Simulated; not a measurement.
# Ba2ReO6Mn, LDA +U: a self-consistent calculation at fixed positions

Program: an electronic-structure code (development build), plane waves with its own PAW datasets. The cell is a known structure type with other elements put in, at an estimated volume. It was generated, and needn't be a real material.

## Input

Lengths are in Å, energies in eV and positions fractional. Keys for the starting density, mixing and convergence are left out.

```yaml
crystal:
  lattice:
    - [0.0, 4.040663, 4.040663]
    - [4.040663, 0.0, 4.040663]
    - [4.040663, 4.040663, 0.0]
  atoms:
    - { symbol: Ba, position: [0.25, 0.25, 0.25] }
    - { symbol: Ba, position: [0.75, 0.75, 0.75] }
    - { symbol: Re, position: [0.0, 0.0, 0.0] }
    - { symbol: O, position: [0.7575, 0.2425, 0.2425] }
    - { symbol: O, position: [0.2425, 0.7575, 0.2425] }
    - { symbol: O, position: [0.2425, 0.7575, 0.7575] }
    - { symbol: O, position: [0.7575, 0.2425, 0.7575] }
    - { symbol: O, position: [0.2425, 0.2425, 0.7575] }
    - { symbol: O, position: [0.7575, 0.7575, 0.2425] }
    - { symbol: Mn, position: [0.5, 0.5, 0.5] }
kpoints:
  mp_grid: { grid: [4, 4, 4], shift: [0.0, 0.0, 0.0] }
magnetization:
  spin_polarized: true
scf:
  occupations: { method: fermi_dirac }
hamiltonian:
  pseudopotentials: { kind: paw }
  xc: lda
  hubbard:
    projectors: all-electron-ortho-atomic
    sites:
      - { species: Mn, l: d, u_eff: 2.98 }
      - { species: Re, l: d, u_eff: 3.61 }
      - { species: O, l: p, u_eff: 0.0 }
    v: [{ species: [Mn, O], l: [d, p], v: 1.25, r_cut: 2.497 }]
basis:
  ecutwfc: 420
```

## Result

- Free energy: -29342.3702 eV per cell, -2934.2370 eV per atom (its zero depends on the PAW datasets)
- Energy extrapolated to zero smearing: -29342.3070 eV per cell
- Valence electrons: 86
- k-points at the start of the run: 8
- Spin: collinear
- Total spin moment of the cell: about 3.2 μB

Electrons near each atom are the smooth valence density's integral over a sphere (radii in Å: Ba 1.40, Re 1.40, O 0.95, Mn 1.40). The spheres may overlap, only waves up to 11 Å⁻¹ are summed, and the values aren't ionic charges. The spin moments are the program's own, from other spheres that don't overlap.

| Atom | Electrons | Spin moment, μB |
|---|---|---|
| Ba 1 | 7.41 | -0.01 |
| Ba 2 | 7.41 | -0.01 |
| Re 3 | 14.42 | -0.59 |
| O 4 | 5.68 | 0.02 |
| O 5 | 5.68 | 0.02 |
| O 6 | 5.68 | 0.02 |
| O 7 | 5.68 | 0.02 |
| O 8 | 5.68 | 0.02 |
| O 9 | 5.68 | 0.02 |
| Mn 10 | 14.59 | 3.71 |

Long-wave Fourier components of the smooth valence density, as its integral over the cell times exp(-iG·r), in electrons:

| h k l | d, Å | Re | Im |
|---|---|---|---|
| 0 0 1 | 4.666 | 0.18 | 0.00 |
| 0 1 0 | 4.666 | 0.18 | 0.00 |
| 1 0 0 | 4.666 | 0.18 | 0.00 |
| 1 1 1 | 4.666 | 0.18 | 0.00 |
| 0 1 1 | 4.041 | 21.9 | 0.00 |
| 1 0 1 | 4.041 | 21.9 | 0.00 |
| 1 1 0 | 4.041 | 21.9 | 0.00 |
| 0 1 -1 | 2.857 | 15.2 | 0.00 |
| 1 0 -1 | 2.857 | 15.2 | 0.00 |
| 1 1 2 | 2.857 | 15.2 | 0.00 |
| 1 2 1 | 2.857 | 15.2 | 0.00 |
| 1 -1 0 | 2.857 | 15.2 | 0.00 |
| 2 1 1 | 2.857 | 15.2 | 0.00 |
| 0 1 2 | 2.437 | -3.08 | 0.00 |

This state isn't known to be the ground state.
